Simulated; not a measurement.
# NH3, PBE: a self-consistent calculation at fixed positions

Program: an electronic-structure code (development build), plane waves with its own PAW datasets. The system is an isolated atom, molecule or cluster in a periodic box.

## Input

Lengths are in Å, energies in eV and positions fractional. Keys for the starting density, mixing and convergence are left out.

```yaml
crystal:
  lattice:
    - [11.335225, 0.0, 0.0]
    - [0.0, 11.86138, 0.0]
    - [0.0, 0.0, 11.908544]
  atoms:
    - { symbol: "N", position: [0.53806003, 0.469002862, 0.467336728] }
    - { symbol: H, position: [0.46193997, 0.441448919, 0.439700548] }
    - { symbol: H, position: [0.528790077, 0.558551081, 0.449677516] }
    - { symbol: H, position: [0.527316238, 0.471481865, 0.560299452] }
kpoints:
  mp_grid: { grid: [1, 1, 1], shift: [0.0, 0.0, 0.0] }
magnetization:
  spin_polarized: false
scf:
  occupations: { method: gaussian, width: 0.144 }
  lower_state_search: "off"
hamiltonian:
  pseudopotentials: { kind: paw }
  xc: pbe
basis:
  ecutwfc: 420
```

## Result

- Free energy: -432.3592 eV per cell, -108.0898 eV per atom (its zero depends on the PAW datasets)
- Energy extrapolated to zero smearing: -432.3592 eV per cell
- Valence electrons: 8
- k-points at the start of the run: 1
- Spin: not polarised

Electrons near each atom are the smooth valence density's integral over a sphere (radii in Å: N 1.02, H 0.66). The spheres may overlap, only waves up to 11 Å⁻¹ are summed, and the values aren't ionic charges.

| Atom | Electrons |
|---|---|
| N 1 | 5.30 |
| H 2 | 1.04 |
| H 3 | 0.85 |
| H 4 | 0.81 |

Long-wave Fourier components of the smooth valence density, as its integral over the cell times exp(-iG·r), in electrons:

| h k l | d, Å | Re | Im |
|---|---|---|---|
| 0 0 1 | 11.909 | -7.51 | -1.35 |
| 0 1 0 | 11.861 | -7.54 | -1.19 |
| 1 0 0 | 11.335 | -7.51 | 1.40 |
| 0 1 1 | 8.404 | 6.90 | 2.38 |
| 0 1 -1 | 8.404 | 7.27 | -0.14 |
| 1 0 1 | 8.210 | 7.27 | -0.06 |
| 1 0 -1 | 8.210 | 6.84 | -2.58 |
| 1 1 0 | 8.195 | 7.27 | -0.21 |
| 1 -1 0 | 8.195 | 6.90 | -2.44 |
| 1 1 1 | 6.751 | -6.87 | -0.99 |
| 1 1 -1 | 6.751 | -6.81 | 1.40 |
| 1 -1 1 | 6.751 | -6.86 | 1.13 |
| 1 -1 -1 | 6.751 | -6.11 | 3.46 |
| 0 0 2 | 5.954 | 6.19 | 2.40 |

This state isn't known to be the ground state.
